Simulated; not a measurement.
# GeI3Rb, PBEsol: a self-consistent calculation at fixed positions

Program: an electronic-structure code (development build), plane waves with its own PAW datasets. The cell is a crystal's, with a point defect. It was generated, and needn't be a real material.

## Input

Lengths are in Å, energies in eV and positions fractional. Keys for the starting density, mixing and convergence are left out.

```yaml
crystal:
  lattice:
    - [5.87641, -0.113319, 0.088437]
    - [-0.113319, 6.040078, 0.008385]
    - [0.088437, 0.008385, 5.892172]
  atoms:
    - { symbol: Ge, position: [0.01521, 0.964521, 0.003964] }
    - { symbol: I, position: [0.47904, 0.507154, 0.494143] }
    - { symbol: Rb, position: [0.487429, 0.995732, 0.024975] }
    - { symbol: I, position: [0.024104, 0.492573, 0.985762] }
    - { symbol: I, position: [0.998545, 0.017065, 0.496498] }
kpoints:
  mp_grid: { grid: [3, 3, 3], shift: [0.0, 0.0, 0.0] }
magnetization:
  spin_polarized: false
scf:
  occupations: { method: fermi_dirac }
  lower_state_search: "off"
hamiltonian:
  pseudopotentials: { kind: paw }
  xc: pbesol
basis:
  ecutwfc: 420
```

## Result

- Free energy: -29768.4073 eV per cell, -5953.6815 eV per atom (its zero depends on the PAW datasets)
- Energy extrapolated to zero smearing: -29768.3452 eV per cell
- Valence electrons: 74
- k-points at the start of the run: 14
- Spin: not polarised

Electrons near each atom are the smooth valence density's integral over a sphere (radii in Å: Ge 1.40, I 1.40, Rb 1.40). The spheres may overlap, only waves up to 11 Å⁻¹ are summed, and the values aren't ionic charges.

| Atom | Electrons |
|---|---|
| Ge 1 | 12.55 |
| I 2 | 15.01 |
| Rb 3 | 7.48 |
| I 4 | 15.00 |
| I 5 | 15.00 |

Long-wave Fourier components of the smooth valence density, as the integral over the cell of the density times exp(-iG·r), in electrons:

| h k l | d, Å | Re | Im |
|---|---|---|---|
| 0 1 0 | 6.037 | 4.15 | 1.36 |
| 0 0 1 | 5.890 | 4.33 | -0.98 |
| 1 0 0 | 5.871 | 19.8 | -5.71 |
| 1 -1 0 | 4.291 | 17.7 | 2.44 |
| 0 1 1 | 4.224 | 4.18 | 0.70 |
| 1 0 1 | 4.222 | 17.9 | 0.05 |
| 0 1 -1 | 4.208 | 3.93 | 4.94 |
| 1 1 0 | 4.131 | 18.0 | 1.98 |
| 1 0 -1 | 4.097 | 17.7 | -3.74 |
| 1 -1 1 | 3.501 | -28.8 | -5.72 |
| 1 -1 -1 | 3.437 | -28.0 | -3.42 |
| 1 1 1 | 3.420 | -28.1 | 0.93 |
| 1 1 -1 | 3.345 | -27.2 | 3.20 |
| 0 2 0 | 3.018 | 42.9 | 2.24 |

This state isn't known to be the ground state.
